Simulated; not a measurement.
# Ba2Si2Zn2, PBE: a self-consistent calculation at fixed positions

Program: an electronic-structure code (development build), plane waves with its own PAW datasets. The cell is disordered. It was generated, and needn't be a real material.

## Input

Lengths are in Å, energies in eV and positions fractional. Keys for the starting density, mixing and convergence are left out.

```yaml
crystal:
  lattice:
    - [5.818314, -1.016196, -0.367149]
    - [0.131994, 6.002199, 0.513732]
    - [0.119896, 0.981867, 5.086483]
  atoms:
    - { symbol: Ba, position: [0.938256, 0.737831, 0.882438] }
    - { symbol: Ba, position: [0.703399, 0.291864, 0.509381] }
    - { symbol: Si, position: [0.280098, 0.563114, 0.355462] }
    - { symbol: Si, position: [0.654312, 0.839353, 0.303832] }
    - { symbol: Zn, position: [0.427995, 0.772599, 0.718031] }
    - { symbol: Zn, position: [0.305218, 0.071044, 0.153023] }
kpoints:
  mp_grid: { grid: [3, 3, 4], shift: [0.0, 0.5, 0.0] }
magnetization:
  spin_polarized: false
scf:
  occupations: { method: fermi_dirac }
  lower_state_search: "off"
hamiltonian:
  pseudopotentials: { kind: paw }
  xc: pbe
basis:
  ecutwfc: 420
```

## Result

- Free energy: -19807.4536 eV per cell, -3301.2423 eV per atom (its zero depends on the PAW datasets)
- Energy extrapolated to zero smearing: -19807.3805 eV per cell
- Valence electrons: 52
- k-points at the start of the run: 19
- Spin: not polarised

Electrons near each atom are the smooth valence density's integral over a sphere (radii in Å: Ba 1.40, Si 1.40, Zn 1.40). The spheres may overlap, only waves up to 11 Å⁻¹ are summed, and the values aren't ionic charges.

| Atom | Electrons |
|---|---|
| Ba 1 | 7.48 |
| Ba 2 | 7.44 |
| Si 3 | 3.08 |
| Si 4 | 3.25 |
| Zn 5 | 11.22 |
| Zn 6 | 11.00 |

Long-wave Fourier components of the smooth valence density, as the integral over the cell of the density times exp(-iG·r), in electrons:

| h k l | d, Å | Re | Im |
|---|---|---|---|
| 1 0 0 | 5.844 | -11.0 | -5.78 |
| 0 1 0 | 5.739 | 7.71 | 9.85 |
| 0 0 1 | 4.983 | -0.28 | 1.81 |
| 1 -1 0 | 4.418 | -7.17 | -5.87 |
| 0 1 1 | 4.383 | -7.27 | -1.72 |
| 1 0 -1 | 3.849 | 9.92 | -5.57 |
| 1 1 0 | 3.833 | -2.17 | -9.41 |
| 1 -1 -1 | 3.757 | 15.9 | -3.72 |
| 1 0 1 | 3.737 | 0.44 | -8.65 |
| 0 1 -1 | 3.348 | 18.6 | 7.58 |
| 1 1 1 | 3.300 | -7.78 | 7.51 |
| 1 -1 1 | 2.986 | -4.69 | -12.7 |
| 2 0 0 | 2.922 | -2.97 | 11.5 |
| 0 2 0 | 2.869 | -8.38 | -2.90 |

This state isn't known to be the ground state.
